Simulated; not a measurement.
# MoKCr2F6, PBE: a self-consistent calculation at fixed positions

Program: an electronic-structure code (development build), plane waves with its own PAW datasets. The cell is a known structure type with other elements put in, at an estimated volume. It was generated, and needn't be a real material.

## Input

Lengths are in Å, energies in eV and positions fractional. Keys for the starting density, mixing and convergence are left out.

```yaml
crystal:
  lattice:
    - [0.0, 3.912729, 3.912729]
    - [3.912729, 0.0, 3.912729]
    - [3.912729, 3.912729, 0.0]
  atoms:
    - { symbol: Mo, position: [0.0, 0.0, 0.0] }
    - { symbol: K, position: [0.5, 0.5, 0.5] }
    - { symbol: Cr, position: [0.25, 0.25, 0.25] }
    - { symbol: Cr, position: [0.75, 0.75, 0.75] }
    - { symbol: F, position: [0.773, 0.227, 0.227] }
    - { symbol: F, position: [0.227, 0.773, 0.227] }
    - { symbol: F, position: [0.227, 0.773, 0.773] }
    - { symbol: F, position: [0.773, 0.227, 0.773] }
    - { symbol: F, position: [0.227, 0.227, 0.773] }
    - { symbol: F, position: [0.773, 0.773, 0.227] }
kpoints:
  mp_grid: { grid: [4, 4, 4], shift: [0.0, 0.0, 0.0] }
magnetization:
  spin_polarized: false
scf:
  occupations: { method: fermi_dirac }
  lower_state_search: "off"
hamiltonian:
  pseudopotentials: { kind: paw }
  xc: pbe
basis:
  ecutwfc: 420
```

## Result

- Free energy: -18083.3199 eV per cell, -1808.3320 eV per atom (its zero depends on the PAW datasets)
- Energy extrapolated to zero smearing: -18082.8998 eV per cell
- Valence electrons: 93
- k-points at the start of the run: 8
- Spin: not polarised

Electrons near each atom are the smooth valence density's integral over a sphere (radii in Å: Mo 1.40, K 1.40, Cr 1.40, F 0.96). The spheres may overlap, only waves up to 11 Å⁻¹ are summed, and the values aren't ionic charges.

| Atom | Electrons |
|---|---|
| Mo 1 | 15.71 |
| K 2 | 8.58 |
| Cr 3 | 12.77 |
| Cr 4 | 12.77 |
| F 5 | 6.86 |
| F 6 | 6.86 |
| F 7 | 6.86 |
| F 8 | 6.86 |
| F 9 | 6.86 |
| F 10 | 6.86 |

Long-wave Fourier components of the smooth valence density, as its integral over the cell times exp(-iG·r), in electrons:

| h k l | d, Å | Re | Im |
|---|---|---|---|
| 0 1 0 | 4.518 | 8.92 | 0.00 |
| 1 0 0 | 4.518 | 8.92 | 0.00 |
| 1 1 1 | 4.518 | 8.92 | 0.00 |
| 0 0 1 | 4.518 | 8.92 | 0.00 |
| 0 1 1 | 3.913 | 6.67 | 0.00 |
| 1 0 1 | 3.913 | 6.67 | 0.00 |
| 1 1 0 | 3.913 | 6.67 | 0.00 |
| 1 1 2 | 2.767 | 20.1 | 0.00 |
| 1 -1 0 | 2.767 | 20.1 | 0.00 |
| 0 1 -1 | 2.767 | 20.1 | 0.00 |
| 1 0 -1 | 2.767 | 20.1 | 0.00 |
| 1 2 1 | 2.767 | 20.1 | 0.00 |
| 2 1 1 | 2.767 | 20.1 | 0.00 |
| 0 2 1 | 2.360 | 0.67 | 0.00 |

This state isn't known to be the ground state.
